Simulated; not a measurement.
# SnHfPd, r2SCAN: a self-consistent calculation at fixed positions

Program: an electronic-structure code (development build), plane waves with its own PAW datasets. The cell is disordered. It was generated, and needn't be a real material.

## Input

Lengths are in Å, energies in eV and positions fractional. Keys for the starting density, mixing and convergence are left out.

```yaml
crystal:
  lattice:
    - [3.470095, 0.022298, 0.951644]
    - [-0.449535, 4.499846, -0.46113]
    - [-0.129083, -0.092584, 4.149871]
  atoms:
    - { symbol: Sn, position: [0.467323, 0.709136, 0.2284] }
    - { symbol: Hf, position: [0.01336, 0.175385, 0.230834] }
    - { symbol: Pd, position: [0.052297, 0.605978, 0.781192] }
kpoints:
  mp_grid: { grid: [5, 4, 5], shift: [0.0, 0.0, 0.5] }
magnetization:
  spin_polarized: false
scf:
  occupations: { method: fermi_dirac }
  lower_state_search: "off"
hamiltonian:
  pseudopotentials: { kind: paw }
  xc: r2scan
basis:
  ecutwfc: 500
```

## Result

- Free energy: -28756.9156 eV per cell, -9585.6385 eV per atom (its zero depends on the PAW datasets)
- Energy extrapolated to zero smearing: -28756.8783 eV per cell
- Valence electrons: 58
- k-points at the start of the run: 51
- Spin: not polarised

Electrons near each atom are the smooth valence density's integral over a sphere (radii in Å: Sn 1.40, Hf 1.40, Pd 1.40). The spheres may overlap, only waves up to 11 Å⁻¹ are summed, and the values aren't ionic charges.

| Atom | Electrons |
|---|---|
| Sn 1 | 12.74 |
| Hf 2 | 23.90 |
| Pd 3 | 17.57 |

Long-wave Fourier components of the smooth valence density, as the integral over the cell of the density times exp(-iG·r), in electrons:

| h k l | d, Å | Re | Im |
|---|---|---|---|
| 0 1 0 | 4.494 | -4.70 | 0.50 |
| 0 0 1 | 4.019 | 6.56 | -16.4 |
| 1 0 0 | 3.484 | 22.1 | -7.69 |
| 0 1 -1 | 3.151 | 13.8 | 15.9 |
| 1 0 1 | 2.982 | 3.75 | 0.58 |
| 1 -1 0 | 2.883 | -1.44 | 18.5 |
| 0 1 1 | 2.861 | -15.2 | -13.7 |
| 1 -1 1 | 2.676 | 23.3 | -16.5 |
| 1 1 0 | 2.639 | 3.38 | -12.3 |
| 1 0 -1 | 2.382 | 2.25 | -1.35 |
| 1 1 1 | 2.330 | -25.9 | -13.7 |
| 0 2 0 | 2.247 | -11.2 | -22.3 |
| 1 -1 -1 | 2.109 | -19.7 | 16.0 |
| 1 1 -1 | 2.100 | 23.3 | 10.6 |

This state isn't known to be the ground state.
